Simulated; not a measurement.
# Zn2Ag2F6, RPBE: a self-consistent calculation at fixed positions

Program: an electronic-structure code (development build), plane waves with its own PAW datasets. The cell is a slab in vacuum. It was generated, and needn't be a real material.

## Input

Lengths are in Å, energies in eV and positions fractional. Keys for the starting density, mixing and convergence are left out.

```yaml
crystal:
  lattice:
    - [3.729759, 0.0, 0.0]
    - [0.117971, -4.017268, 0.0]
    - [0.0, 0.0, 22.88935251]
  atoms:
    - { symbol: Zn, position: [0.556028, 0.517377, 0.4588111] }
    - { symbol: Zn, position: [0.494566, 0.492998, 0.62017844] }
    - { symbol: Ag, position: [0.973903, 0.043, 0.38828663] }
    - { symbol: Ag, position: [0.994098, 0.032791, 0.5382152] }
    - { symbol: F, position: [0.970937, 0.47995, 0.45057643] }
    - { symbol: F, position: [0.950188, 0.517368, 0.6286483] }
    - { symbol: F, position: [0.504304, 0.473605, 0.3713517] }
    - { symbol: F, position: [0.513183, 0.534681, 0.53653622] }
    - { symbol: F, position: [0.510796, 0.086338, 0.46159027] }
    - { symbol: F, position: [0.442954, 0.030544, 0.62396772] }
kpoints:
  mp_grid: { grid: [5, 5, 1], shift: [0.5, 0.0, 0.0] }
magnetization:
  spin_polarized: false
scf:
  occupations: { method: methfessel_paxton, width: 0.0126 }
  lower_state_search: "off"
hamiltonian:
  pseudopotentials: { kind: paw }
  xc: rpbe
efield:
  axis: 3
  dipole_correction: true
  amplitude: -0.288
basis:
  ecutwfc: 420
```

## Result

- Free energy: -26704.4249 eV per cell, -2670.4425 eV per atom (its zero depends on the PAW datasets)
- Energy extrapolated to zero smearing: -26704.4249 eV per cell
- Valence electrons: 104
- k-points at the start of the run: 13
- Spin: not polarised

Electrons near each atom are the smooth valence density's integral over a sphere (radii in Å: Zn 1.40, Ag 1.40, F 0.96). The spheres may overlap, only waves up to 11 Å⁻¹ are summed, and the values aren't ionic charges.

| Atom | Electrons |
|---|---|
| Zn 1 | 13.95 |
| Zn 2 | 12.33 |
| Ag 3 | 17.81 |
| Ag 4 | 17.77 |
| F 5 | 6.96 |
| F 6 | 6.81 |
| F 7 | 6.67 |
| F 8 | 6.81 |
| F 9 | 6.80 |
| F 10 | 6.73 |

Long-wave Fourier components of the smooth valence density, as its integral over the cell times exp(-iG·r), in electrons:

| h k l | d, Å | Re | Im |
|---|---|---|---|
| 0 0 1 | 22.889 | -87.6 | 0.12 |
| 0 0 2 | 11.445 | 47.4 | 1.06 |
| 0 0 3 | 7.630 | -4.41 | -3.55 |
| 0 0 4 | 5.722 | -21.2 | 5.87 |
| 0 0 5 | 4.578 | 21.8 | -6.08 |
| 0 1 0 | 4.017 | -2.99 | -10.6 |
| 0 1 1 | 3.957 | -1.35 | 2.64 |
| 0 1 -1 | 3.957 | 4.57 | 15.1 |
| 0 0 6 | 3.815 | -5.01 | 3.23 |
| 0 1 2 | 3.791 | 5.88 | 2.76 |
| 0 1 -2 | 3.791 | -3.11 | -12.0 |
| 1 0 0 | 3.728 | -1.35 | 7.68 |
| 1 0 1 | 3.680 | 3.56 | -13.8 |
| 1 0 -1 | 3.680 | -2.38 | -0.09 |

This state isn't known to be the ground state.
